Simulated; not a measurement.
# Ce2Os4, PBE: a self-consistent calculation at fixed positions

Program: an electronic-structure code (development build), plane waves with its own PAW datasets. The cell is strained, with displaced atoms. It was generated, and needn't be a real material.

## Input

Lengths are in Å, energies in eV and positions fractional. Keys for the starting density, mixing and convergence are left out.

```yaml
crystal:
  lattice:
    - [-0.028969, 3.709047, 3.761388]
    - [3.652865, 0.031423, 3.700996]
    - [3.746706, 3.742495, -0.062418]
  atoms:
    - { symbol: Ce, position: [0.977777, 0.996406, 0.019961] }
    - { symbol: Ce, position: [0.261912, 0.231224, 0.25648] }
    - { symbol: Os, position: [0.643812, 0.619792, 0.592131] }
    - { symbol: Os, position: [0.132256, 0.646544, 0.613486] }
    - { symbol: Os, position: [0.661474, 0.582435, 0.151465] }
    - { symbol: Os, position: [0.663808, 0.137147, 0.573732] }
kpoints:
  mp_grid: { grid: [4, 4, 4], shift: [0.5, 0.0, 0.5] }
magnetization:
  spin_polarized: false
scf:
  occupations: { method: gaussian, width: 0.0653 }
  lower_state_search: "off"
hamiltonian:
  pseudopotentials: { kind: paw }
  xc: pbe
basis:
  ecutwfc: 420
```

## Result

- Free energy: -58688.5911 eV per cell, -9781.4318 eV per atom (its zero depends on the PAW datasets)
- Energy extrapolated to zero smearing: -58688.5835 eV per cell
- Valence electrons: 88
- k-points at the start of the run: 32
- Spin: not polarised

Electrons near each atom are the smooth valence density's integral over a sphere (radii in Å: Ce 1.40, Os 1.40). The spheres may overlap, only waves up to 11 Å⁻¹ are summed, and the values aren't ionic charges.

| Atom | Electrons |
|---|---|
| Ce 1 | 9.66 |
| Ce 2 | 9.67 |
| Os 3 | 15.31 |
| Os 4 | 15.19 |
| Os 5 | 15.43 |
| Os 6 | 15.45 |

Long-wave Fourier components of the smooth valence density, as the integral over the cell of the density times exp(-iG·r), in electrons:

| h k l | d, Å | Re | Im |
|---|---|---|---|
| 0 0 1 | 4.378 | -16.1 | 1.68 |
| 1 0 0 | 4.326 | -5.11 | 14.8 |
| 1 1 1 | 4.282 | -12.6 | -6.27 |
| 0 1 0 | 4.234 | -10.4 | 7.46 |
| 1 1 0 | 3.761 | 4.88 | 0.06 |
| 0 1 1 | 3.712 | -1.89 | -1.21 |
| 1 0 1 | 3.710 | 5.82 | 0.05 |
| 1 0 -1 | 2.687 | 5.49 | -4.59 |
| 1 1 2 | 2.647 | 7.32 | 1.53 |
| 0 1 -1 | 2.641 | 7.92 | -2.17 |
| 2 1 1 | 2.641 | 6.25 | -3.11 |
| 1 -1 0 | 2.602 | 5.73 | -4.52 |
| 1 2 1 | 2.600 | 6.46 | -0.80 |
| 1 1 -1 | 2.287 | 9.05 | -11.5 |

This state isn't known to be the ground state. Spin polarisation was switched off, and a magnetic state may lie much lower.
